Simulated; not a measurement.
# EuCo2Al9, PBE +U: a self-consistent calculation at fixed positions

Program: an electronic-structure code (development build), plane waves with its own PAW datasets. The cell is a crystal's, with a point defect. It was generated, and needn't be a real material.

## Input

Lengths are in Å, energies in eV and positions fractional. Keys for the starting density, mixing and convergence are left out.

```yaml
crystal:
  lattice:
    - [7.757348, -0.056238, -0.067599]
    - [-3.927377, 6.546261, -0.090175]
    - [-0.033503, -0.070949, 3.811894]
  atoms:
    - { symbol: Eu, position: [0.007392, 0.009078, 0.952962] }
    - { symbol: Co, position: [0.303339, 0.655829, 0.068206] }
    - { symbol: Al, position: [0.655601, 0.338627, 0.938766] }
    - { symbol: Al, position: [0.471184, 0.963067, 0.014306] }
    - { symbol: Co, position: [0.508298, 0.547284, 0.019666] }
    - { symbol: Al, position: [0.001243, 0.512633, 0.934566] }
    - { symbol: Al, position: [0.196803, 0.395061, 0.502948] }
    - { symbol: Al, position: [0.768786, 0.210073, 0.410355] }
    - { symbol: Al, position: [0.614782, 0.820247, 0.472182] }
    - { symbol: Al, position: [0.774825, 0.540978, 0.464638] }
    - { symbol: Al, position: [0.160703, 0.74368, 0.528714] }
    - { symbol: Al, position: [0.417601, 0.228426, 0.599552] }
kpoints:
  mp_grid: { grid: [3, 3, 5], shift: [0.5, 0.5, 0.0] }
magnetization:
  spin_polarized: false
scf:
  occupations: { method: fermi_dirac }
hamiltonian:
  pseudopotentials: { kind: paw }
  xc: pbe
  hubbard:
    projectors: all-electron-ortho-atomic
    sites:
      - { species: Co, l: d, u: 3.18, j: 0.56 }
      - { species: Eu, l: f, u: 3.43, j: 0.88 }
basis:
  ecutwfc: 420
```

## Result

- Free energy: -23841.7597 eV per cell, -1986.8133 eV per atom (its zero depends on the PAW datasets)
- Energy extrapolated to zero smearing: -23841.6233 eV per cell
- Valence electrons: 78
- k-points at the start of the run: 23
- Spin: not polarised

Electrons near each atom are the smooth valence density's integral over a sphere (radii in Å: Eu 1.40, Co 1.39, Al 1.40). The spheres may overlap, only waves up to 11 Å⁻¹ are summed, and the values aren't ionic charges.

| Atom | Electrons |
|---|---|
| Eu 1 | 14.70 |
| Co 2 | 17.66 |
| Al 3 | 3.26 |
| Al 4 | 2.73 |
| Co 5 | 16.90 |
| Al 6 | 3.01 |
| Al 7 | 2.19 |
| Al 8 | 2.43 |
| Al 9 | 2.22 |
| Al 10 | 2.61 |
| Al 11 | 2.49 |
| Al 12 | 2.46 |

Eigenvalues of the Hubbard occupation matrices (for one spin):

- Eu 1 4f: 0.01 0.01 0.01 0.22 0.99 1.00 1.00
- Co 2 3d: 0.76 0.81 0.82 0.85 0.89
- Co 5 3d: 0.73 0.78 0.81 0.84 0.90

Long-wave Fourier components of the smooth valence density, as its integral over the cell times exp(-iG·r), in electrons:

| h k l | d, Å | Re | Im |
|---|---|---|---|
| 1 -1 0 | 6.709 | 13.7 | 14.4 |
| 1 0 0 | 6.620 | -8.72 | -12.7 |
| 0 1 0 | 6.514 | -12.8 | 14.9 |
| 2 -1 0 | 3.878 | 11.4 | 1.08 |
| 1 -2 0 | 3.814 | 14.5 | -3.99 |
| 0 0 1 | 3.809 | 34.8 | -3.60 |
| 1 1 0 | 3.765 | 36.2 | -1.91 |
| 2 -2 0 | 3.355 | 18.1 | -5.32 |
| 1 0 -1 | 3.352 | -3.29 | -17.5 |
| 0 1 -1 | 3.344 | -14.8 | 5.94 |
| 1 -1 1 | 3.318 | 20.0 | 17.2 |
| 2 0 0 | 3.310 | 12.3 | 4.46 |
| 1 -1 -1 | 3.307 | 8.34 | 7.53 |
| 0 2 0 | 3.257 | 15.4 | -19.6 |

This state isn't known to be the ground state.
